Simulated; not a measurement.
# Te2Au2Rb2, a composed functional: a self-consistent calculation at fixed positions

Program: an electronic-structure code (development build), plane waves with its own PAW datasets. The cell matches entry 1510283 of the Crystallography Open Database, at 1.023 times its volume per atom.

## Input

Lengths are in Å, energies in eV and positions fractional. Keys for the starting density, mixing and convergence are left out.

```yaml
crystal:
  lattice:
    - [5.981746, 0.0, 0.0]
    - [0.0, 5.117133, 0.0]
    - [0.0, 0.0, 7.260525]
  atoms:
    - { symbol: Te, position: [0.25, 0.0, 0.2965] }
    - { symbol: Te, position: [0.75, 0.0, 0.7035] }
    - { symbol: Au, position: [0.0, 0.0, 0.0] }
    - { symbol: Au, position: [0.5, 0.0, 0.0] }
    - { symbol: Rb, position: [0.25, 0.5, 0.7073] }
    - { symbol: Rb, position: [0.75, 0.5, 0.2927] }
kpoints:
  mp_grid: { grid: [3, 4, 3], shift: [0.5, 0.0, 0.5] }
magnetization:
  spin_polarized: false
scf:
  occupations: { method: fermi_dirac }
  lower_state_search: "off"
hamiltonian:
  pseudopotentials: { kind: paw }
  xc: { exchange: r2scan, correlation: pbe }
basis:
  ecutwfc: 500
```

## Result

- Free energy: -46872.0595 eV per cell, -7812.0099 eV per atom (its zero depends on the PAW datasets)
- Energy extrapolated to zero smearing: -46872.0595 eV per cell
- Valence electrons: 88
- k-points at the start of the run: 12
- Spin: not polarised

Electrons near each atom are the smooth valence density's integral over a sphere (radii in Å: Te 1.40, Au 1.40, Rb 1.40). The spheres may overlap, only waves up to 11 Å⁻¹ are summed, and the values aren't ionic charges.

| Atom | Electrons |
|---|---|
| Te 1 | 14.19 |
| Te 2 | 14.19 |
| Au 3 | 17.89 |
| Au 4 | 17.89 |
| Rb 5 | 7.46 |
| Rb 6 | 7.46 |

Long-wave Fourier components of the smooth valence density, as its integral over the cell times exp(-iG·r), in electrons:

| h k l | d, Å | Re | Im |
|---|---|---|---|
| 0 0 1 | 7.261 | 22.4 | 0.00 |
| 0 1 0 | 5.117 | 45.0 | 0.00 |
| 1 0 1 | 4.617 | -12.2 | 0.00 |
| 1 0 -1 | 4.617 | 12.2 | 0.00 |
| 0 1 1 | 4.183 | 25.5 | 0.00 |
| 0 1 -1 | 4.183 | 25.5 | 0.00 |
| 0 0 2 | 3.630 | -0.10 | 0.00 |
| 1 1 1 | 3.428 | -29.2 | 0.00 |
| 1 1 -1 | 3.428 | 29.2 | 0.00 |
| 1 -1 1 | 3.428 | -29.2 | 0.00 |
| 1 -1 -1 | 3.428 | 29.2 | 0.00 |
| 1 0 2 | 3.103 | 6.39 | 0.00 |
| 1 0 -2 | 3.103 | -6.39 | 0.00 |
| 2 0 0 | 2.991 | -3.66 | 0.00 |

This state isn't known to be the ground state.
